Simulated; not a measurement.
# YbIn5Co, PBE: a self-consistent calculation at fixed positions

Program: an electronic-structure code (development build), plane waves with its own PAW datasets. The cell is disordered. It was generated, and needn't be a real material.

## Input

Lengths are in Å, energies in eV and positions fractional. Keys for the starting density, mixing and convergence are left out.

```yaml
crystal:
  lattice:
    - [6.492338, -0.975913, -0.18728]
    - [-0.463538, 4.984724, -0.299442]
    - [0.227002, 0.132398, 5.497703]
  atoms:
    - { symbol: Yb, position: [0.363302, 0.511909, 0.881161] }
    - { symbol: In, position: [0.118412, 0.656841, 0.346542] }
    - { symbol: In, position: [0.065336, 0.916271, 0.798655] }
    - { symbol: In, position: [0.670179, 0.106592, 0.850996] }
    - { symbol: In, position: [0.669332, 0.430505, 0.300039] }
    - { symbol: In, position: [0.961443, 0.104663, 0.261564] }
    - { symbol: Co, position: [0.533839, 0.888842, 0.393656] }
kpoints:
  mp_grid: { grid: [3, 4, 4], shift: [0.0, 0.0, 0.0] }
magnetization:
  spin_polarized: false
scf:
  occupations: { method: fermi_dirac }
  lower_state_search: "off"
hamiltonian:
  pseudopotentials: { kind: paw }
  xc: pbe
basis:
  ecutwfc: 420
```

## Result

- Free energy: -46908.8190 eV per cell, -6701.2599 eV per atom (its zero depends on the PAW datasets)
- Energy extrapolated to zero smearing: -46908.6911 eV per cell
- Valence electrons: 106
- k-points at the start of the run: 26
- Spin: not polarised

Electrons near each atom are the smooth valence density's integral over a sphere (radii in Å: Yb 1.40, In 1.40, Co 1.39). The spheres may overlap, only waves up to 11 Å⁻¹ are summed, and the values aren't ionic charges.

| Atom | Electrons |
|---|---|
| Yb 1 | 22.00 |
| In 2 | 11.63 |
| In 3 | 11.51 |
| In 4 | 11.49 |
| In 5 | 11.54 |
| In 6 | 11.61 |
| Co 7 | 16.34 |

Long-wave Fourier components of the smooth valence density, as its integral over the cell times exp(-iG·r), in electrons:

| h k l | d, Å | Re | Im |
|---|---|---|---|
| 1 0 0 | 6.380 | -10.9 | -2.70 |
| 0 0 1 | 5.500 | 2.57 | -6.30 |
| 0 1 0 | 4.868 | 1.44 | 7.98 |
| 1 -1 0 | 4.407 | -3.36 | 18.8 |
| 1 0 -1 | 4.167 | -14.9 | -2.62 |
| 1 0 1 | 4.164 | 12.1 | -14.0 |
| 0 1 -1 | 3.717 | -12.4 | -9.29 |
| 0 1 1 | 3.577 | -8.57 | -11.9 |
| 1 -1 1 | 3.498 | 13.0 | 17.0 |
| 1 1 0 | 3.491 | 26.5 | 15.5 |
| 1 -1 -1 | 3.383 | 17.3 | -6.39 |
| 2 0 0 | 3.190 | 14.0 | -12.1 |
| 2 -1 0 | 3.016 | 14.3 | -27.6 |
| 1 1 -1 | 2.986 | 36.6 | 5.83 |

This state isn't known to be the ground state.
